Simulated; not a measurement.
# BrBi2C4Yb, a composed functional +U: a self-consistent calculation at fixed positions

Program: an electronic-structure code (development build), plane waves with its own PAW datasets. The cell is a known structure type with other elements put in, then strained and with its atoms displaced. It was generated, and needn't be a real material.

## Input

Lengths are in Å, energies in eV and positions fractional. Keys for the starting density, mixing and convergence are left out.

```yaml
crystal:
  lattice:
    - [3.83874, 0.01501, 0.00492]
    - [0.01501, 3.830525, 0.002856]
    - [0.011671, 0.006775, 9.071663]
  atoms:
    - { symbol: Br, position: [0.985389, 0.975669, 0.496911] }
    - { symbol: Bi, position: [0.467828, 0.522958, 0.713772] }
    - { symbol: Bi, position: [0.489379, 0.513979, 0.294533] }
    - { symbol: C, position: [0.519909, 0.004594, 0.860062] }
    - { symbol: C, position: [0.977428, 0.508478, 0.843814] }
    - { symbol: C, position: [0.499756, 0.043075, 0.170958] }
    - { symbol: C, position: [0.003102, 0.517087, 0.147576] }
    - { symbol: Yb, position: [0.979619, 0.041532, 0.999201] }
kpoints:
  mp_grid: { grid: [5, 5, 2], shift: [0.5, 0.5, 0.5] }
magnetization:
  spin_polarized: false
scf:
  occupations: { method: fermi_dirac }
hamiltonian:
  pseudopotentials: { kind: paw }
  xc:
    exchange: { pbe: { weight: 1.0, kappa: 0.618, mu: 0.1386 } }
    correlation: pbesol
  hubbard:
    projectors: all-electron-ortho-atomic
    sites: [{ species: C, l: p, u_eff: 5.42 }]
basis:
  ecutwfc: 420
```

## Result

- Free energy: -41930.9036 eV per cell, -5241.3630 eV per atom (its zero depends on the PAW datasets)
- Energy extrapolated to zero smearing: -41930.8217 eV per cell
- Valence electrons: 77
- k-points at the start of the run: 25
- Spin: not polarised

Electrons near each atom are the smooth valence density's integral over a sphere (radii in Å: Br 1.40, Bi 1.40, C 1.06, Yb 1.40). The spheres may overlap, only waves up to 11 Å⁻¹ are summed, and the values aren't ionic charges.

| Atom | Electrons |
|---|---|
| Br 1 | 6.08 |
| Bi 2 | 12.95 |
| Bi 3 | 13.00 |
| C 4 | 3.54 |
| C 5 | 3.55 |
| C 6 | 3.54 |
| C 7 | 3.50 |
| Yb 8 | 22.51 |

Eigenvalues of the Hubbard occupation matrices (for one spin):

- C 4 2p: 0.40 0.47 0.60
- C 5 2p: 0.43 0.46 0.59
- C 6 2p: 0.41 0.47 0.60
- C 7 2p: 0.41 0.48 0.58

Long-wave Fourier components of the smooth valence density, as its integral over the cell times exp(-iG·r), in electrons:

| h k l | d, Å | Re | Im |
|---|---|---|---|
| 0 0 1 | 9.072 | 18.1 | -0.12 |
| 0 0 2 | 4.536 | 1.23 | 1.73 |
| 1 0 0 | 3.839 | 3.24 | 0.87 |
| 0 1 0 | 3.830 | 2.58 | -2.32 |
| 1 0 1 | 3.538 | 19.3 | 3.41 |
| 1 0 -1 | 3.532 | 18.2 | 2.50 |
| 0 1 1 | 3.531 | 17.2 | -6.24 |
| 0 1 -1 | 3.527 | 19.0 | -5.52 |
| 0 0 3 | 3.024 | 15.8 | 0.17 |
| 1 0 2 | 2.934 | 31.1 | 3.10 |
| 0 1 2 | 2.929 | 31.2 | -5.08 |
| 1 0 -2 | 2.926 | 33.1 | 4.91 |
| 0 1 -2 | 2.924 | 31.5 | -5.15 |
| 1 1 0 | 2.722 | 23.4 | -0.26 |

This state isn't known to be the ground state.
